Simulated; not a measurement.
# O4Rb2Sm2, r2SCAN +U: a self-consistent calculation at fixed positions

Program: an electronic-structure code (development build), plane waves with its own PAW datasets. The cell matches entry 1534330 of the Crystallography Open Database, at 0.990 times its volume per atom.

## Input

Lengths are in Å, energies in eV and positions fractional. Keys for the starting density, mixing and convergence are left out.

```yaml
crystal:
  lattice:
    - [0.0, 2.06861577, 12.98960901]
    - [-1.79146882, -1.03429792, 12.98960901]
    - [1.79146882, -1.03429792, 12.98960901]
  atoms:
    - { symbol: O, position: [0.11, 0.11, 0.11] }
    - { symbol: O, position: [0.61, 0.61, 0.61] }
    - { symbol: O, position: [0.39, 0.39, 0.39] }
    - { symbol: O, position: [0.89, 0.89, 0.89] }
    - { symbol: Rb, position: [0.0, 0.0, 0.0] }
    - { symbol: Rb, position: [0.5, 0.5, 0.5] }
    - { symbol: Sm, position: [0.25, 0.25, 0.25], spin: 5.0 }
    - { symbol: Sm, position: [0.75, 0.75, 0.75], spin: -5.0 }
kpoints:
  mp_grid: { grid: [6, 6, 6], shift: [0.0, 0.0, 0.0] }
magnetization:
  spin_polarized: true
scf:
  occupations: { method: fermi_dirac }
hamiltonian:
  pseudopotentials: { kind: paw }
  xc: r2scan
  hubbard:
    projectors: all-electron-ortho-atomic
    sites: [{ species: Sm, l: f, u_eff: 6.03 }]
basis:
  ecutwfc: 500
```

## Result

- Free energy: -25356.5063 eV per cell, -3169.5633 eV per atom (its zero depends on the PAW datasets)
- Energy extrapolated to zero smearing: -25356.5063 eV per cell
- Valence electrons: 74
- k-points at the start of the run: 112 (the crystal's symmetry wasn't imposed)
- Spin: collinear
- Total spin moment of the cell: about 0.0 μB

Electrons near each atom are the smooth valence density's integral over a sphere (radii in Å: O 0.95, Rb 1.40, Sm 1.40). The spheres may overlap, only waves up to 11 Å⁻¹ are summed, and the values aren't ionic charges. The spin moments are the program's own, from other spheres that don't overlap.

| Atom | Electrons | Spin moment, μB |
|---|---|---|
| O 1 | 5.72 | 0.04 |
| O 2 | 5.72 | -0.04 |
| O 3 | 5.72 | 0.04 |
| O 4 | 5.72 | -0.04 |
| Rb 5 | 7.50 | 0.00 |
| Rb 6 | 7.50 | 0.00 |
| Sm 7 | 13.78 | 4.90 |
| Sm 8 | 13.78 | -4.90 |

Long-wave Fourier components of the smooth valence density, as the integral over the cell of the density times exp(-iG·r), in electrons:

| h k l | d, Å | Re | Im |
|---|---|---|---|
| 2 2 2 | 6.495 | -25.1 | 0.00 |
| 4 4 4 | 3.247 | 19.3 | 0.00 |
| 1 1 0 | 3.064 | -5.44 | 0.00 |
| 1 0 1 | 3.064 | -5.44 | 0.00 |
| 0 1 1 | 3.064 | -5.43 | 0.00 |
| 1 2 1 | 2.957 | 8.13 | 0.00 |
| 1 1 2 | 2.957 | 8.13 | 0.00 |
| 2 1 1 | 2.957 | 8.14 | 0.00 |
| 3 3 2 | 2.617 | 34.1 | 0.00 |
| 3 2 3 | 2.617 | 34.1 | 0.00 |
| 2 3 3 | 2.617 | 34.0 | 0.00 |
| 4 3 3 | 2.427 | 4.67 | 0.00 |
| 3 4 3 | 2.427 | 4.69 | 0.00 |
| 3 3 4 | 2.427 | 4.69 | 0.00 |

This state isn't known to be the ground state. An open f shell has many self-consistent states, and a run often ends in a higher one.
